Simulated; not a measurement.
# Pb2Cl2F2, PBE: a self-consistent calculation at fixed positions

Program: an electronic-structure code (development build), plane waves with its own PAW datasets. The cell is strained, with displaced atoms. It was generated, and needn't be a real material.

## Input

Lengths are in Å, energies in eV and positions fractional. Keys for the starting density, mixing and convergence are left out.

```yaml
crystal:
  lattice:
    - [4.119446, 0.027699, 0.027226]
    - [0.027699, 4.099225, -0.037957]
    - [0.047995, -0.066913, 7.235308]
  atoms:
    - { symbol: Pb, position: [0.998114, 0.507655, 0.204658], spin: 0.1667 }
    - { symbol: Pb, position: [0.503606, 0.013484, 0.800569], spin: 0.1667 }
    - { symbol: Cl, position: [0.99357, 0.501373, 0.653536], spin: 0.1667 }
    - { symbol: Cl, position: [0.508783, 0.011087, 0.352942], spin: 0.1667 }
    - { symbol: F, position: [0.504179, 0.500928, 0.0096], spin: 0.1667 }
    - { symbol: F, position: [0.996597, 0.998185, 0.00142], spin: 0.1667 }
kpoints:
  mp_grid: { grid: [5, 5, 3], shift: [0.5, 0.0, 0.5] }
magnetization:
  spin_polarized: true
scf:
  occupations: { method: fermi_dirac, width: 0.0682 }
hamiltonian:
  pseudopotentials: { kind: paw }
  xc: pbe
basis:
  ecutwfc: 420
total_charge: -1.0
```

## Result

- Free energy: -27583.9007 eV per cell, -4597.3168 eV per atom (its zero depends on the PAW datasets)
- Energy extrapolated to zero smearing: -27583.8796 eV per cell
- Valence electrons: 57
- k-points at the start of the run: 38
- Spin: collinear, with every site's spin moment under 0.01 μB

Electrons near each atom are the smooth valence density's integral over a sphere (radii in Å: Pb 1.40, Cl 1.28, F 0.96). The spheres may overlap, only waves up to 11 Å⁻¹ are summed, and the values aren't ionic charges.

| Atom | Electrons |
|---|---|
| Pb 1 | 11.89 |
| Pb 2 | 11.89 |
| Cl 3 | 6.25 |
| Cl 4 | 6.25 |
| F 5 | 6.70 |
| F 6 | 6.70 |

Long-wave Fourier components of the smooth valence density, as its integral over the cell times exp(-iG·r), in electrons:

| h k l | d, Å | Re | Im |
|---|---|---|---|
| 0 0 1 | 7.234 | 13.4 | -0.43 |
| 1 0 0 | 4.119 | 0.00 | 1.09 |
| 0 1 0 | 4.098 | -0.03 | -0.54 |
| 0 0 2 | 3.617 | -5.39 | -0.23 |
| 1 0 1 | 3.600 | -0.15 | -9.20 |
| 0 1 -1 | 3.595 | -0.69 | -9.71 |
| 1 0 -1 | 3.559 | -0.09 | 9.38 |
| 0 1 1 | 3.538 | 0.96 | 9.92 |
| 1 1 0 | 2.925 | -10.5 | 1.36 |
| 1 -1 0 | 2.886 | -10.3 | -1.14 |
| 0 1 -2 | 2.737 | -0.20 | -13.6 |
| 1 0 2 | 2.736 | -0.52 | -12.9 |
| 1 1 -1 | 2.716 | 10.0 | 0.47 |
| 1 1 1 | 2.708 | 9.85 | -0.22 |

This state isn't known to be the ground state.
